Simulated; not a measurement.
# GaAsO4Mn2Si2P, PBE: a self-consistent calculation at fixed positions

Program: an electronic-structure code (development build), plane waves with its own PAW datasets. The cell is a stack of two films. It was generated, and needn't be a real material.

## Input

Lengths are in Å, energies in eV and positions fractional. Keys for the starting density, mixing and convergence are left out.

```yaml
crystal:
  lattice:
    - [5.291336, -0.075093, 0.072128]
    - [-2.657012, 4.589692, -0.109862]
    - [0.101972, -0.120876, 7.464538]
  atoms:
    - { symbol: Ga, position: [0.868091, 0.760536, 0.264473] }
    - { symbol: As, position: [0.519169, 0.066296, 0.375072] }
    - { symbol: O, position: [0.073393, 0.95865, 0.445105] }
    - { symbol: O, position: [0.157882, 0.978917, 0.030285] }
    - { symbol: O, position: [0.787994, 0.295166, 0.180993] }
    - { symbol: O, position: [0.450269, 0.612116, 0.299013] }
    - { symbol: Mn, position: [0.376689, 0.81694, 0.667373] }
    - { symbol: Mn, position: [0.906206, 0.363099, 0.674461] }
    - { symbol: Si, position: [0.920281, 0.631492, 0.872642] }
    - { symbol: Si, position: [0.748813, 0.910526, 0.870828] }
    - { symbol: P, position: [0.342994, 0.297803, 0.912353] }
kpoints:
  mp_grid: { grid: [4, 4, 3], shift: [0.0, 0.5, 0.5] }
magnetization:
  spin_polarized: false
scf:
  occupations: { method: fermi_dirac }
  lower_state_search: "off"
hamiltonian:
  pseudopotentials: { kind: paw }
  xc: pbe
basis:
  ecutwfc: 420
```

## Result

- Free energy: -20721.0160 eV per cell, -1883.7287 eV per atom (its zero depends on the PAW datasets)
- Energy extrapolated to zero smearing: -20720.8463 eV per cell
- Valence electrons: 95
- k-points at the start of the run: 24
- Spin: not polarised

Electrons near each atom are the smooth valence density's integral over a sphere (radii in Å: Ga 1.40, As 1.40, O 0.95, Mn 1.40, Si 1.40, P 1.39). The spheres may overlap, only waves up to 11 Å⁻¹ are summed, and the values aren't ionic charges.

| Atom | Electrons |
|---|---|
| Ga 1 | 12.70 |
| As 2 | 13.91 |
| O 3 | 5.62 |
| O 4 | 5.73 |
| O 5 | 5.46 |
| O 6 | 5.44 |
| Mn 7 | 14.38 |
| Mn 8 | 14.59 |
| Si 9 | 4.14 |
| Si 10 | 3.42 |
| P 11 | 4.66 |

Long-wave Fourier components of the smooth valence density, as its integral over the cell times exp(-iG·r), in electrons:

| h k l | d, Å | Re | Im |
|---|---|---|---|
| 0 0 1 | 7.460 | -15.3 | -3.90 |
| 1 -1 0 | 4.605 | -19.7 | -7.28 |
| 0 1 0 | 4.550 | 12.9 | 7.97 |
| 1 0 0 | 4.542 | 0.60 | 5.01 |
| 1 -1 1 | 3.990 | 3.04 | -22.2 |
| 0 1 -1 | 3.941 | -10.3 | 5.48 |
| 1 0 1 | 3.892 | 17.4 | 4.55 |
| 1 0 -1 | 3.867 | -2.91 | -4.43 |
| 1 -1 -1 | 3.851 | 28.1 | 13.8 |
| 0 1 1 | 3.830 | -1.85 | -11.5 |
| 0 0 2 | 3.730 | -20.8 | -0.44 |
| 1 -1 2 | 2.956 | 17.8 | 8.81 |
| 0 1 -2 | 2.931 | 13.1 | -18.4 |
| 1 0 2 | 2.893 | -0.24 | -23.7 |

This state isn't known to be the ground state.
